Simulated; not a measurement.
# MgMn3, PBEsol: a self-consistent calculation at fixed positions

Program: an electronic-structure code (development build), plane waves with its own PAW datasets. The cell is a known structure type with other elements put in, at an estimated volume. It was generated, and needn't be a real material.

## Input

Lengths are in Å, energies in eV and positions fractional. Keys for the starting density, mixing and convergence are left out.

```yaml
crystal:
  lattice:
    - [3.813278, 0.0, 0.0]
    - [0.0, 3.813278, 0.0]
    - [0.0, 0.0, 3.656029]
  atoms:
    - { symbol: Mg, position: [0.0, 0.0, 0.0] }
    - { symbol: Mn, position: [0.5, 0.5, 0.0] }
    - { symbol: Mn, position: [0.0, 0.5, 0.5] }
    - { symbol: Mn, position: [0.5, 0.0, 0.5] }
kpoints:
  mp_grid: { grid: [5, 5, 5], shift: [0.0, 0.0, 0.0] }
magnetization:
  spin_polarized: false
scf:
  occupations: { method: fermi_dirac }
  lower_state_search: "off"
hamiltonian:
  pseudopotentials: { kind: paw }
  xc: pbesol
basis:
  ecutwfc: 420
```

## Result

- Free energy: -13515.6027 eV per cell, -3378.9007 eV per atom (its zero depends on the PAW datasets)
- Energy extrapolated to zero smearing: -13515.4444 eV per cell
- Valence electrons: 55
- k-points at the start of the run: 18
- Spin: not polarised

Electrons near each atom are the smooth valence density's integral over a sphere (radii in Å: Mg 1.40, Mn 1.40). The spheres may overlap, only waves up to 11 Å⁻¹ are summed, and the values aren't ionic charges.

| Atom | Electrons |
|---|---|
| Mg 1 | 9.58 |
| Mn 2 | 14.62 |
| Mn 3 | 14.61 |
| Mn 4 | 14.61 |

Long-wave Fourier components of the smooth valence density, as its integral over the cell times exp(-iG·r), in electrons:

| h k l | d, Å | Re | Im |
|---|---|---|---|
| 0 1 0 | 3.813 | -3.90 | 0.00 |
| 1 0 0 | 3.813 | -3.90 | 0.00 |
| 0 0 1 | 3.656 | -3.81 | 0.00 |
| 1 1 0 | 2.696 | -2.87 | 0.00 |
| 1 -1 0 | 2.696 | -2.87 | 0.00 |
| 0 1 1 | 2.639 | -2.78 | 0.00 |
| 0 1 -1 | 2.639 | -2.78 | 0.00 |
| 1 0 1 | 2.639 | -2.78 | 0.00 |
| 1 0 -1 | 2.639 | -2.78 | 0.00 |
| 1 1 1 | 2.170 | 30.2 | 0.00 |
| 1 1 -1 | 2.170 | 30.2 | 0.00 |
| 1 -1 1 | 2.170 | 30.2 | 0.00 |
| 1 -1 -1 | 2.170 | 30.2 | 0.00 |
| 0 2 0 | 1.907 | 26.7 | 0.00 |

This state isn't known to be the ground state.
